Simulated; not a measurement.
# Ag2Sn2Dy2, r2SCAN: a self-consistent calculation at fixed positions

Program: an electronic-structure code (development build), plane waves with its own PAW datasets. The cell is strained, with displaced atoms. It was generated, and needn't be a real material.

## Input

Lengths are in Å, energies in eV and positions fractional. Keys for the starting density, mixing and convergence are left out.

```yaml
crystal:
  lattice:
    - [4.721307, -0.005512, -0.001002]
    - [-2.365427, 4.062948, 0.006255]
    - [-0.001572, 0.010419, 7.403928]
  atoms:
    - { symbol: Ag, position: [0.645988, 0.353841, 0.305506] }
    - { symbol: Ag, position: [0.355052, 0.686399, 0.810704] }
    - { symbol: Sn, position: [0.662609, 0.353871, 0.72255] }
    - { symbol: Sn, position: [0.357685, 0.675666, 0.199762] }
    - { symbol: Dy, position: [0.985849, 0.981896, 0.001379] }
    - { symbol: Dy, position: [0.986066, 0.977246, 0.478093] }
kpoints:
  mp_grid: { grid: [5, 5, 3], shift: [0.0, 0.0, 0.5] }
magnetization:
  spin_polarized: false
scf:
  occupations: { method: fermi_dirac }
  lower_state_search: standard
hamiltonian:
  pseudopotentials: { kind: paw }
  xc: r2scan
basis:
  ecutwfc: 500
```

## Result

- Free energy: -48515.3667 eV per cell, -8085.8945 eV per atom (its zero depends on the PAW datasets)
- Energy extrapolated to zero smearing: -48515.0497 eV per cell
- Valence electrons: 106
- k-points at the start of the run: 38
- Spin: not polarised

Electrons near each atom are the smooth valence density's integral over a sphere (radii in Å: Ag 1.40, Sn 1.40, Dy 1.40). The spheres may overlap, only waves up to 11 Å⁻¹ are summed, and the values aren't ionic charges.

| Atom | Electrons |
|---|---|
| Ag 1 | 18.24 |
| Ag 2 | 18.23 |
| Sn 3 | 12.39 |
| Sn 4 | 12.48 |
| Dy 5 | 17.85 |
| Dy 6 | 17.81 |

Long-wave Fourier components of the smooth valence density, as the integral over the cell of the density times exp(-iG·r), in electrons:

| h k l | d, Å | Re | Im |
|---|---|---|---|
| 0 0 1 | 7.404 | 2.47 | -2.42 |
| 1 -1 0 | 4.086 | 10.9 | -2.86 |
| 1 0 0 | 4.077 | -0.14 | 3.49 |
| 0 1 0 | 4.060 | 4.03 | 6.81 |
| 0 0 2 | 3.702 | -10.1 | 13.9 |
| 1 -1 -1 | 3.580 | 5.81 | 18.5 |
| 1 -1 1 | 3.575 | -9.39 | 9.24 |
| 1 0 1 | 3.573 | 5.08 | -12.9 |
| 1 0 -1 | 3.570 | -7.36 | -10.4 |
| 0 1 1 | 3.564 | -6.24 | 11.5 |
| 0 1 -1 | 3.556 | 7.78 | 12.9 |
| 1 -1 -2 | 2.746 | 32.7 | 1.61 |
| 1 0 2 | 2.742 | 40.1 | -2.17 |
| 1 -1 2 | 2.741 | 36.7 | 1.27 |

This state isn't known to be the ground state. Spin polarisation was switched off, and a magnetic state may lie much lower.
